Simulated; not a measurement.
# H2Cs, a composed functional: a self-consistent calculation at fixed positions

Program: an electronic-structure code (development build), plane waves with its own PAW datasets. The cell is a known structure type with other elements put in, then strained and with its atoms displaced. It was generated, and needn't be a real material.

## Input

Lengths are in Å, energies in eV and positions fractional. Keys for the starting density, mixing and convergence are left out.

```yaml
crystal:
  lattice:
    - [0.057727, 3.090607, 2.99474]
    - [3.160294, 0.004194, 3.048273]
    - [3.191496, 3.175342, -0.027007]
  atoms:
    - { symbol: H, position: [0.257955, 0.177535, 0.244967] }
    - { symbol: H, position: [0.745297, 0.810202, 0.698015] }
    - { symbol: Cs, position: [0.988501, 0.00702, 0.048926] }
kpoints:
  mp_grid: { grid: [5, 5, 5], shift: [0.5, 0.5, 0.0] }
magnetization:
  spin_polarized: false
scf:
  occupations: { method: fermi_dirac, width: 0.1191 }
  lower_state_search: "off"
hamiltonian:
  pseudopotentials: { kind: paw }
  xc: { exchange: r2scan, correlation: pbe }
basis:
  ecutwfc: 500
```

## Result

- Free energy: -5714.8179 eV per cell, -1904.9393 eV per atom (its zero depends on the PAW datasets)
- Energy extrapolated to zero smearing: -5714.7724 eV per cell
- Valence electrons: 11
- k-points at the start of the run: 63
- Spin: not polarised

Electrons near each atom are the smooth valence density's integral over a sphere (radii in Å: H 0.66, Cs 1.40). The spheres may overlap, only waves up to 11 Å⁻¹ are summed, and the values aren't ionic charges.

| Atom | Electrons |
|---|---|
| H 1 | 0.59 |
| H 2 | 0.59 |
| Cs 3 | 6.71 |

Long-wave Fourier components of the smooth valence density, as its integral over the cell times exp(-iG·r), in electrons:

| h k l | d, Å | Re | Im |
|---|---|---|---|
| 0 0 1 | 3.637 | 3.72 | -1.25 |
| 1 1 1 | 3.594 | 3.56 | -1.17 |
| 0 1 0 | 3.591 | 4.80 | -0.14 |
| 1 0 0 | 3.508 | 3.87 | 0.29 |
| 0 1 1 | 3.146 | 1.53 | -1.40 |
| 1 0 1 | 3.129 | 1.57 | -0.97 |
| 1 1 0 | 3.034 | 1.56 | 0.05 |
| 1 1 2 | 2.251 | 2.02 | -0.29 |
| 0 1 -1 | 2.208 | 1.94 | 0.17 |
| 1 2 1 | 2.194 | 1.81 | -0.14 |
| 1 -1 0 | 2.188 | 1.95 | 0.08 |
| 1 0 -1 | 2.174 | 1.95 | 0.20 |
| 2 1 1 | 2.150 | 1.91 | -0.01 |
| 1 0 2 | 1.910 | 0.56 | -0.10 |

This state isn't known to be the ground state.
